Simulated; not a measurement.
# F6OsPt, PBE with spin-orbit coupling: a self-consistent calculation at fixed positions

Program: an electronic-structure code (development build), plane waves with its own PAW datasets. The cell is a known structure type with other elements put in, at an estimated volume. It was generated, and needn't be a real material.

## Input

Lengths are in Å, energies in eV and positions fractional. Keys for the starting density, mixing and convergence are left out.

```yaml
crystal:
  lattice:
    - [2.483857, 4.30216, 0.0]
    - [-2.483857, 4.30216, 0.0]
    - [0.0, -2.868107, 4.482244]
  atoms:
    - { symbol: F, position: [0.244, 0.624, 0.775] }
    - { symbol: F, position: [0.907, 0.244, 0.775] }
    - { symbol: F, position: [0.624, 0.907, 0.775] }
    - { symbol: F, position: [0.756, 0.376, 0.225] }
    - { symbol: F, position: [0.093, 0.756, 0.225] }
    - { symbol: F, position: [0.376, 0.093, 0.225] }
    - { symbol: Os, position: [0.5, 0.5, 0.5], spin: 2, spin_axis: [0.0, -0.53898, 0.84232] }
    - { symbol: Pt, position: [0.0, 0.0, 0.0] }
kpoints:
  mp_grid: { grid: [5, 5, 4], shift: [0.5, 0.5, 0.0] }
magnetization:
  noncollinear: true
  spin_orbit: true
scf:
  occupations: { method: fermi_dirac, width: 0.0787 }
hamiltonian:
  pseudopotentials: { kind: paw_fr }
  xc: pbe
basis:
  ecutwfc: 420
```

## Result

- Free energy: -28811.7040 eV per cell, -3601.4630 eV per atom (its zero depends on the PAW datasets)
- Energy extrapolated to zero smearing: -28811.7006 eV per cell
- Valence electrons: 76
- k-points at the start of the run: 51
- Spin: spinor wavefunctions, with every site's spin moment under 0.01 μB

Electrons near each atom are the smooth valence density's integral over a sphere (radii in Å: F 0.96, Os 1.40, Pt 1.40). The spheres may overlap, only waves up to 11 Å⁻¹ are summed, and the values aren't ionic charges.

| Atom | Electrons |
|---|---|
| F 1 | 6.83 |
| F 2 | 6.83 |
| F 3 | 6.83 |
| F 4 | 6.83 |
| F 5 | 6.83 |
| F 6 | 6.83 |
| Os 7 | 14.89 |
| Pt 8 | 18.67 |

Long-wave Fourier components of the smooth valence density, as its integral over the cell times exp(-iG·r), in electrons:

| h k l | d, Å | Re | Im |
|---|---|---|---|
| 0 0 1 | 4.482 | 7.60 | 0.00 |
| 0 1 0 | 4.098 | 3.67 | 0.00 |
| 1 0 0 | 4.098 | 3.67 | 0.00 |
| 1 1 -1 | 4.098 | 3.67 | 0.00 |
| 0 1 -1 | 3.624 | 26.0 | 0.00 |
| 1 0 -1 | 3.624 | 26.0 | 0.00 |
| 1 1 0 | 3.624 | 26.0 | 0.00 |
| 0 1 1 | 2.649 | 15.1 | 0.00 |
| 1 0 1 | 2.649 | 15.1 | 0.00 |
| 1 1 -2 | 2.649 | 15.1 | 0.00 |
| 1 -1 0 | 2.484 | 2.12 | 0.00 |
| 1 2 -1 | 2.484 | 2.12 | 0.00 |
| 2 1 -1 | 2.484 | 2.12 | 0.00 |
| 0 1 -2 | 2.280 | 0.65 | 0.00 |

This state isn't known to be the ground state.
